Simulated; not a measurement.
# I3Sr6N3, a composed functional: a self-consistent calculation at fixed positions

Program: an electronic-structure code (development build), plane waves with its own PAW datasets. The cell is a slab in vacuum. It was generated, and needn't be a real material.

## Input

Lengths are in Å, energies in eV and positions fractional. Keys for the starting density, mixing and convergence are left out.

```yaml
crystal:
  lattice:
    - [4.174277, 0.0, 0.0]
    - [-2.084545, 7.990158, 0.0]
    - [0.0, 0.0, 26.80331303]
  atoms:
    - { symbol: I, position: [0.074954, 0.995112, 0.31712498] }
    - { symbol: I, position: [0.633077, 0.920003, 0.44912203] }
    - { symbol: I, position: [0.988566, 0.826111, 0.56877154] }
    - { symbol: Sr, position: [0.46401, 0.655372, 0.33762906] }
    - { symbol: Sr, position: [0.818176, 0.587553, 0.4674664] }
    - { symbol: Sr, position: [0.348208, 0.501024, 0.59780698] }
    - { symbol: Sr, position: [0.215975, 0.283386, 0.40652728] }
    - { symbol: Sr, position: [0.611378, 0.181164, 0.5561191] }
    - { symbol: Sr, position: [0.174934, 0.136786, 0.68287502] }
    - { symbol: "N", position: [0.772643, 0.467025, 0.3921677] }
    - { symbol: "N", position: [0.211286, 0.354299, 0.50234667] }
    - { symbol: "N", position: [0.697209, 0.326479, 0.64522087] }
kpoints:
  mp_grid: { grid: [5, 3, 1], shift: [0.0, 0.0, 0.0] }
magnetization:
  spin_polarized: false
scf:
  occupations: { method: methfessel_paxton, width: 0.0647 }
  lower_state_search: "off"
hamiltonian:
  pseudopotentials: { kind: paw }
  xc:
    exchange: { pbe: { weight: 1.0, kappa: 1.264, mu: 0.1774 } }
    correlation: lyp
efield:
  axis: 3
  dipole_correction: true
basis:
  ecutwfc: 420
```

## Result

- Free energy: -44708.3570 eV per cell, -3725.6964 eV per atom (its zero depends on the PAW datasets)
- Energy extrapolated to zero smearing: -44708.3558 eV per cell
- Valence electrons: 126
- k-points at the start of the run: 8
- Spin: not polarised

Electrons near each atom are the smooth valence density's integral over a sphere (radii in Å: I 1.40, Sr 1.40, N 1.02). The spheres may overlap, only waves up to 11 Å⁻¹ are summed, and the values aren't ionic charges.

| Atom | Electrons |
|---|---|
| I 1 | 15.14 |
| I 2 | 15.19 |
| I 3 | 15.17 |
| Sr 4 | 7.97 |
| Sr 5 | 8.21 |
| Sr 6 | 8.05 |
| Sr 7 | 8.10 |
| Sr 8 | 8.04 |
| Sr 9 | 8.00 |
| N 10 | 4.67 |
| N 11 | 4.51 |
| N 12 | 4.54 |

Long-wave Fourier components of the smooth valence density, as its integral over the cell times exp(-iG·r), in electrons:

| h k l | d, Å | Re | Im |
|---|---|---|---|
| 0 0 1 | 26.803 | -94.6 | -10.6 |
| 0 0 2 | 13.402 | 30.1 | 8.41 |
| 0 0 3 | 8.934 | 13.2 | 3.79 |
| 0 1 0 | 7.990 | 13.1 | 1.28 |
| 0 1 1 | 7.657 | 5.52 | -10.4 |
| 0 1 -1 | 7.657 | -15.7 | 3.18 |
| 0 1 2 | 6.863 | -14.8 | 12.4 |
| 0 1 -2 | 6.863 | 0.47 | 2.88 |
| 0 0 4 | 6.701 | -14.6 | -11.2 |
| 0 1 3 | 5.956 | -0.53 | -4.82 |
| 0 1 -3 | 5.956 | 11.5 | -11.9 |
| 0 0 5 | 5.361 | -0.24 | 4.64 |
| 0 1 4 | 5.134 | 23.5 | -3.29 |
| 0 1 -4 | 5.134 | -5.53 | 11.9 |

This state isn't known to be the ground state.
